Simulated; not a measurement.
# Fe2Nb2O8, PBEsol +U: a self-consistent calculation at fixed positions

Program: an electronic-structure code (development build), plane waves with its own PAW datasets. The cell is strained, with displaced atoms. It was generated, and needn't be a real material.

## Input

Lengths are in Å, energies in eV and positions fractional. Keys for the starting density, mixing and convergence are left out.

```yaml
crystal:
  lattice:
    - [4.915311, -0.01844, -0.003945]
    - [-0.020712, 5.558125, 0.034753]
    - [-0.00845, 0.028759, 4.590623]
  atoms:
    - { symbol: Fe, position: [0.233288, 0.644982, 0.511397] }
    - { symbol: Fe, position: [0.759548, 0.336176, 0.519771] }
    - { symbol: Nb, position: [0.236241, 0.156939, 0.035458] }
    - { symbol: Nb, position: [0.728224, 0.823827, 0.998383] }
    - { symbol: O, position: [0.930281, 0.094498, 0.77723] }
    - { symbol: O, position: [0.569017, 0.135201, 0.239581] }
    - { symbol: O, position: [0.07333, 0.892441, 0.236816] }
    - { symbol: O, position: [0.405691, 0.872277, 0.788259] }
    - { symbol: O, position: [0.409765, 0.39847, 0.73659] }
    - { symbol: O, position: [0.055306, 0.382469, 0.236314] }
    - { symbol: O, position: [0.608264, 0.620035, 0.263769] }
    - { symbol: O, position: [0.922058, 0.584654, 0.738774] }
kpoints:
  mp_grid: { grid: [4, 3, 4], shift: [0.5, 0.0, 0.5] }
magnetization:
  spin_polarized: false
scf:
  occupations: { method: gaussian, width: 0.0182 }
  lower_state_search: "off"
hamiltonian:
  pseudopotentials: { kind: paw }
  xc: pbesol
  hubbard:
    projectors: all-electron-ortho-atomic
    sites:
      - { species: Fe, l: d, u_eff: 5.32 }
      - { species: Nb, l: d, u_eff: 1.49 }
basis:
  ecutwfc: 420
```

## Result

- Free energy: -22366.5338 eV per cell, -1863.8778 eV per atom (its zero depends on the PAW datasets)
- Energy extrapolated to zero smearing: -22366.5327 eV per cell
- Valence electrons: 106
- k-points at the start of the run: 24
- Spin: not polarised

Electrons near each atom are the smooth valence density's integral over a sphere (radii in Å: Fe 1.40, Nb 1.40, O 0.95). The spheres may overlap, only waves up to 11 Å⁻¹ are summed, and the values aren't ionic charges.

| Atom | Electrons |
|---|---|
| Fe 1 | 16.18 |
| Fe 2 | 16.32 |
| Nb 3 | 12.53 |
| Nb 4 | 12.36 |
| O 5 | 5.78 |
| O 6 | 5.76 |
| O 7 | 5.79 |
| O 8 | 5.79 |
| O 9 | 5.64 |
| O 10 | 5.78 |
| O 11 | 5.80 |
| O 12 | 5.70 |

Eigenvalues of the Hubbard occupation matrices (for one spin):

- Fe 1 3d: 0.20 0.25 0.78 0.98 0.99
- Fe 2 3d: 0.22 0.26 0.72 0.98 0.99
- Nb 3 4d: 0.27 0.28 0.29 0.36 0.37
- Nb 4 4d: 0.24 0.28 0.32 0.34 0.37

Long-wave Fourier components of the smooth valence density, as its integral over the cell times exp(-iG·r), in electrons:

| h k l | d, Å | Re | Im |
|---|---|---|---|
| 0 1 0 | 5.558 | -6.63 | -0.59 |
| 1 0 0 | 4.915 | 3.21 | 0.30 |
| 0 0 1 | 4.590 | -6.31 | 0.51 |
| 1 -1 0 | 3.696 | -7.74 | 0.48 |
| 1 1 0 | 3.668 | 5.85 | -2.64 |
| 0 1 1 | 3.561 | 22.3 | -1.65 |
| 0 1 -1 | 3.518 | 25.6 | 4.17 |
| 1 0 -1 | 3.359 | -1.60 | -0.39 |
| 1 0 1 | 3.350 | -1.92 | -0.62 |
| 1 -1 -1 | 2.893 | 30.9 | 4.09 |
| 1 1 1 | 2.875 | -28.0 | -0.29 |
| 1 -1 1 | 2.864 | 25.5 | -2.21 |
| 1 1 -1 | 2.857 | -26.0 | -8.09 |
| 0 2 0 | 2.779 | -8.02 | -1.08 |

This state isn't known to be the ground state.
